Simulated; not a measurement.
# Pd2Co2F4, PBE +U: a self-consistent calculation at fixed positions

Program: an electronic-structure code (development build), plane waves with its own PAW datasets. The cell is disordered. It was generated, and needn't be a real material.

## Input

Lengths are in Å, energies in eV and positions fractional. Keys for the starting density, mixing and convergence are left out.

```yaml
crystal:
  lattice:
    - [4.375714, 0.285788, 0.232342]
    - [-0.069717, 4.836514, -0.229116]
    - [1.043823, -0.607589, 4.7691]
  atoms:
    - { symbol: Pd, position: [0.264534, 0.621188, 0.824836], spin: 1.0 }
    - { symbol: Pd, position: [0.457625, 0.819779, 0.312337], spin: 1.0 }
    - { symbol: Co, position: [0.772135, 0.271761, 0.47074], spin: 3.0 }
    - { symbol: Co, position: [0.715637, 0.210932, 0.972885], spin: 3.0 }
    - { symbol: F, position: [0.802011, 0.743592, 0.700463] }
    - { symbol: F, position: [0.94012, 0.605778, 0.251435] }
    - { symbol: F, position: [0.22037, 0.07237, 0.76159] }
    - { symbol: F, position: [0.261684, 0.266081, 0.475472] }
kpoints:
  mp_grid: { grid: [4, 4, 4], shift: [0.0, 0.0, 0.0] }
magnetization:
  spin_polarized: true
  magnetic_field: 119.68
scf:
  occupations: { method: tetrahedron }
hamiltonian:
  pseudopotentials: { kind: paw }
  xc: pbe
  hubbard:
    projectors: atomic
    sites:
      - { species: Co, l: d, u: 4.79, j: 0.59 }
      - { species: Pd, l: d, u: 1.5, j: 0.42 }
total_charge: -1
basis:
  ecutwfc: 420
```

## Result

- Free energy: -27407.4405 eV per cell, -3425.9301 eV per atom (its zero depends on the PAW datasets)
- Valence electrons: 99
- k-points at the start of the run: 36
- Spin: collinear
- Total spin moment of the cell: about 5.3 μB

Electrons near each atom are the smooth valence density's integral over a sphere (radii in Å: Pd 1.40, Co 1.39, F 0.96). The spheres may overlap, only waves up to 11 Å⁻¹ are summed, and the values aren't ionic charges. The spin moments are the program's own, from other spheres that don't overlap.

| Atom | Electrons | Spin moment, μB |
|---|---|---|
| Pd 1 | 17.22 | 0.52 |
| Pd 2 | 17.21 | 0.34 |
| Co 3 | 16.35 | 1.88 |
| Co 4 | 16.16 | 1.87 |
| F 5 | 6.67 | 0.05 |
| F 6 | 6.70 | 0.07 |
| F 7 | 6.72 | 0.07 |
| F 8 | 6.76 | 0.06 |

Long-wave Fourier components of the smooth valence density, as its integral over the cell times exp(-iG·r), in electrons:

| h k l | d, Å | Re | Im |
|---|---|---|---|
| 0 1 0 | 4.748 | -3.09 | -3.99 |
| 0 0 1 | 4.670 | -6.62 | 4.35 |
| 1 0 0 | 4.226 | -7.83 | 6.18 |
| 0 1 -1 | 3.701 | -2.73 | 6.71 |
| 1 0 1 | 3.658 | 9.91 | 6.23 |
| 1 1 0 | 3.320 | 13.8 | -3.06 |
| 0 1 1 | 3.051 | 2.10 | 0.96 |
| 1 -1 0 | 3.015 | -29.0 | 7.70 |
| 1 -1 1 | 2.995 | -5.41 | 12.0 |
| 1 1 1 | 2.809 | -2.49 | 22.8 |
| 1 0 -1 | 2.785 | -9.54 | -6.77 |
| 1 1 -1 | 2.613 | 21.6 | 5.45 |
| 0 2 0 | 2.374 | -31.2 | -12.0 |
| 0 0 2 | 2.335 | -0.11 | 21.0 |

This state isn't known to be the ground state.
